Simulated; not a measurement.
# Sc2Ge2Au2, PBE: a self-consistent calculation at fixed positions

Program: an electronic-structure code (development build), plane waves with its own PAW datasets. The cell matches entry 1510169 of the Crystallography Open Database, at 0.978 times its volume per atom.

## Input

Lengths are in Å, energies in eV and positions fractional. Keys for the starting density, mixing and convergence are left out.

```yaml
crystal:
  lattice:
    - [2.13809, 3.703281, 0.0]
    - [-2.13809, 3.703281, 0.0]
    - [0.0, 0.0, 6.794921]
  atoms:
    - { symbol: Sc, position: [0.0, 0.0, 0.0012] }
    - { symbol: Sc, position: [0.0, 0.0, 0.5012] }
    - { symbol: Ge, position: [0.3333, 0.3334, 0.298] }
    - { symbol: Ge, position: [0.6666, 0.6667, 0.798] }
    - { symbol: Au, position: [0.3333, 0.3334, 0.7] }
    - { symbol: Au, position: [0.6666, 0.6667, 0.2] }
kpoints:
  mp_grid: { grid: [5, 5, 3], shift: [0.0, 0.0, 0.5] }
magnetization:
  spin_polarized: false
scf:
  occupations: { method: methfessel_paxton, width: 0.0373 }
  lower_state_search: "off"
hamiltonian:
  pseudopotentials: { kind: paw }
  xc: pbe
basis:
  ecutwfc: 420
```

## Result

- Free energy: -39164.5101 eV per cell, -6527.4184 eV per atom (its zero depends on the PAW datasets)
- Energy extrapolated to zero smearing: -39164.5099 eV per cell
- Valence electrons: 88
- k-points at the start of the run: 24
- Spin: not polarised

Electrons near each atom are the smooth valence density's integral over a sphere (radii in Å: Sc 1.40, Ge 1.40, Au 1.40). The spheres may overlap, only waves up to 11 Å⁻¹ are summed, and the values aren't ionic charges.

| Atom | Electrons |
|---|---|
| Sc 1 | 9.59 |
| Sc 2 | 9.59 |
| Ge 3 | 13.23 |
| Ge 4 | 13.23 |
| Au 5 | 18.16 |
| Au 6 | 18.16 |

Long-wave Fourier components of the smooth valence density, as its integral over the cell times exp(-iG·r), in electrons:

| h k l | d, Å | Re | Im |
|---|---|---|---|
| 1 1 0 | 3.703 | -9.67 | 0.00 |
| 0 1 0 | 3.703 | -9.68 | 0.01 |
| 1 0 0 | 3.703 | -9.68 | -0.01 |
| 0 0 2 | 3.397 | -24.0 | -3.64 |
| 1 1 1 | 3.252 | -3.87 | -11.9 |
| 1 1 -1 | 3.252 | 3.87 | -11.9 |
| 0 1 1 | 3.252 | 3.88 | 11.9 |
| 0 1 -1 | 3.252 | -3.87 | 11.9 |
| 1 0 1 | 3.252 | 3.87 | 11.9 |
| 1 0 -1 | 3.252 | -3.88 | 11.9 |
| 1 1 2 | 2.503 | 25.5 | 0.59 |
| 1 1 -2 | 2.503 | 25.5 | -0.59 |
| 0 1 2 | 2.503 | 25.5 | 0.59 |
| 0 1 -2 | 2.503 | 25.5 | -0.60 |

This state isn't known to be the ground state.
